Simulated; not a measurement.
# Ge4N4O2, PBE: a self-consistent calculation at fixed positions

Program: an electronic-structure code (development build), plane waves with its own PAW datasets. The cell is a slab in vacuum. It was generated, and needn't be a real material.

## Input

Lengths are in Å, energies in eV and positions fractional. Keys for the starting density, mixing and convergence are left out.

```yaml
crystal:
  lattice:
    - [5.438062, 0.0, 0.0]
    - [2.319678, -7.16115, 0.0]
    - [0.0, 0.0, 19.92359849]
  atoms:
    - { symbol: Ge, position: [0.358844, 0.714158, 0.4303654] }
    - { symbol: Ge, position: [0.827417, 0.436862, 0.51197094] }
    - { symbol: Ge, position: [0.168744, 0.042759, 0.55042588] }
    - { symbol: Ge, position: [0.254649, 0.607422, 0.57535823] }
    - { symbol: "N", position: [0.456434, 0.578896, 0.49793502] }
    - { symbol: "N", position: [0.852417, 0.252821, 0.56420772] }
    - { symbol: "N", position: [0.948361, 0.367718, 0.42464177] }
    - { symbol: "N", position: [0.12467, 0.964468, 0.45909864] }
    - { symbol: O, position: [0.420801, 0.130606, 0.53872842] }
    - { symbol: O, position: [0.92416, 0.638512, 0.54285902] }
kpoints:
  mp_grid: { grid: [4, 3, 1], shift: [0.5, 0.5, 0.0] }
magnetization:
  spin_polarized: false
scf:
  occupations: { method: fermi_dirac }
hamiltonian:
  pseudopotentials: { kind: paw }
  xc: pbe
basis:
  ecutwfc: 420
efield:
  axis: 3
  dipole_correction: true
  amplitude: 0.157
```

## Result

- Free energy: -19836.1258 eV per cell, -1983.6126 eV per atom (its zero depends on the PAW datasets)
- Energy extrapolated to zero smearing: -19835.9031 eV per cell
- Valence electrons: 88
- k-points at the start of the run: 6
- Spin: not polarised

Electrons near each atom are the smooth valence density's integral over a sphere (radii in Å: Ge 1.40, N 1.02, O 0.95). The spheres may overlap, only waves up to 11 Å⁻¹ are summed, and the values aren't ionic charges.

| Atom | Electrons |
|---|---|
| Ge 1 | 13.47 |
| Ge 2 | 14.27 |
| Ge 3 | 13.73 |
| Ge 4 | 13.20 |
| N 5 | 5.14 |
| N 6 | 4.82 |
| N 7 | 4.38 |
| N 8 | 4.52 |
| O 9 | 5.52 |
| O 10 | 5.66 |

Long-wave Fourier components of the smooth valence density, as the integral over the cell of the density times exp(-iG·r), in electrons:

| h k l | d, Å | Re | Im |
|---|---|---|---|
| 0 0 1 | 19.924 | -82.0 | 7.10 |
| 0 0 2 | 9.962 | 65.7 | -13.2 |
| 0 1 0 | 7.161 | -14.7 | 7.12 |
| 0 1 1 | 6.739 | 17.0 | -6.11 |
| 0 1 -1 | 6.739 | 10.2 | -5.80 |
| 0 0 3 | 6.641 | -43.2 | 17.6 |
| 0 1 2 | 5.815 | -16.9 | 2.93 |
| 0 1 -2 | 5.815 | -4.21 | 2.66 |
| 1 0 0 | 5.173 | 9.14 | -20.2 |
| 1 0 1 | 5.007 | -6.45 | 21.4 |
| 1 0 -1 | 5.007 | -10.9 | 14.1 |
| 1 1 0 | 4.986 | 19.3 | -25.4 |
| 0 0 4 | 4.981 | 19.6 | -19.9 |
| 0 1 3 | 4.870 | 15.4 | 1.59 |

This state isn't known to be the ground state.
